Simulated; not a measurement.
# Be5AuO6B2Sc2, r2SCAN: a self-consistent calculation at fixed positions

Program: an electronic-structure code (development build), plane waves with its own PAW datasets. The cell is a stack of two films. It was generated, and needn't be a real material.

## Input

Lengths are in Å, energies in eV and positions fractional. Keys for the starting density, mixing and convergence are left out.

```yaml
crystal:
  lattice:
    - [4.602753, 0.019397, 0.019133]
    - [-2.284579, 3.954935, 0.002566]
    - [0.038834, 0.028434, 9.334634]
  atoms:
    - { symbol: Be, position: [0.90585, 0.074961, 0.259695] }
    - { symbol: Be, position: [0.450184, 0.614897, 0.274423] }
    - { symbol: Be, position: [0.44819, 0.143381, 0.296294] }
    - { symbol: Be, position: [0.582047, 0.937786, 0.127101] }
    - { symbol: Au, position: [0.31574, 0.310555, 0.056697] }
    - { symbol: Be, position: [0.924292, 0.613484, 0.141438] }
    - { symbol: O, position: [0.759954, 0.358237, 0.925229] }
    - { symbol: O, position: [0.022572, 0.021829, 0.917289] }
    - { symbol: O, position: [0.304977, 0.647375, 0.923039] }
    - { symbol: O, position: [0.976116, 0.696788, 0.623752] }
    - { symbol: O, position: [0.70593, 0.962433, 0.600606] }
    - { symbol: O, position: [0.404315, 0.394091, 0.605524] }
    - { symbol: B, position: [0.002173, 0.294491, 0.93087] }
    - { symbol: B, position: [0.665547, 0.671442, 0.606875] }
    - { symbol: Sc, position: [0.066492, 0.396713, 0.446844] }
    - { symbol: Sc, position: [0.351513, 0.995746, 0.772339] }
kpoints:
  mp_grid: { grid: [5, 5, 2], shift: [0.0, 0.0, 0.0] }
magnetization:
  spin_polarized: false
scf:
  occupations: { method: fermi_dirac, width: 0.0103 }
  lower_state_search: "off"
hamiltonian:
  pseudopotentials: { kind: paw }
  xc: r2scan
basis:
  ecutwfc: 500
```

## Result

- Free energy: -21635.2677 eV per cell, -1352.2042 eV per atom (its zero depends on the PAW datasets)
- Energy extrapolated to zero smearing: -21635.2668 eV per cell
- Valence electrons: 93
- k-points at the start of the run: 26
- Spin: not polarised

Electrons near each atom are the smooth valence density's integral over a sphere (radii in Å: Be 1.31, Au 1.40, O 0.95, B 1.15, Sc 1.40). The spheres may overlap, only waves up to 11 Å⁻¹ are summed, and the values aren't ionic charges.

| Atom | Electrons |
|---|---|
| Be 1 | 2.40 |
| Be 2 | 2.39 |
| Be 3 | 1.93 |
| Be 4 | 2.14 |
| Au 5 | 18.82 |
| Be 6 | 1.50 |
| O 7 | 5.99 |
| O 8 | 6.11 |
| O 9 | 5.90 |
| O 10 | 5.91 |
| O 11 | 6.01 |
| O 12 | 6.04 |
| B 13 | 6.28 |
| B 14 | 6.65 |
| Sc 15 | 9.62 |
| Sc 16 | 9.67 |

Long-wave Fourier components of the smooth valence density, as its integral over the cell times exp(-iG·r), in electrons:

| h k l | d, Å | Re | Im |
|---|---|---|---|
| 0 0 1 | 9.334 | 12.2 | 14.9 |
| 0 0 2 | 4.667 | 19.8 | -6.62 |
| 1 0 0 | 3.995 | -0.36 | -17.5 |
| 1 -1 0 | 3.966 | 9.01 | 3.89 |
| 0 1 0 | 3.965 | -6.02 | -15.0 |
| 1 0 1 | 3.687 | -6.99 | -14.1 |
| 1 0 -1 | 3.659 | -4.54 | -11.1 |
| 0 1 1 | 3.657 | -6.91 | -3.46 |
| 1 -1 1 | 3.656 | 16.1 | -10.6 |
| 1 -1 -1 | 3.645 | 0.58 | 0.62 |
| 0 1 -1 | 3.641 | 9.20 | -20.0 |
| 0 0 3 | 3.111 | 8.36 | 7.92 |
| 1 0 2 | 3.050 | 6.29 | 5.44 |
| 0 1 2 | 3.031 | -13.8 | -10.7 |

This state isn't known to be the ground state.
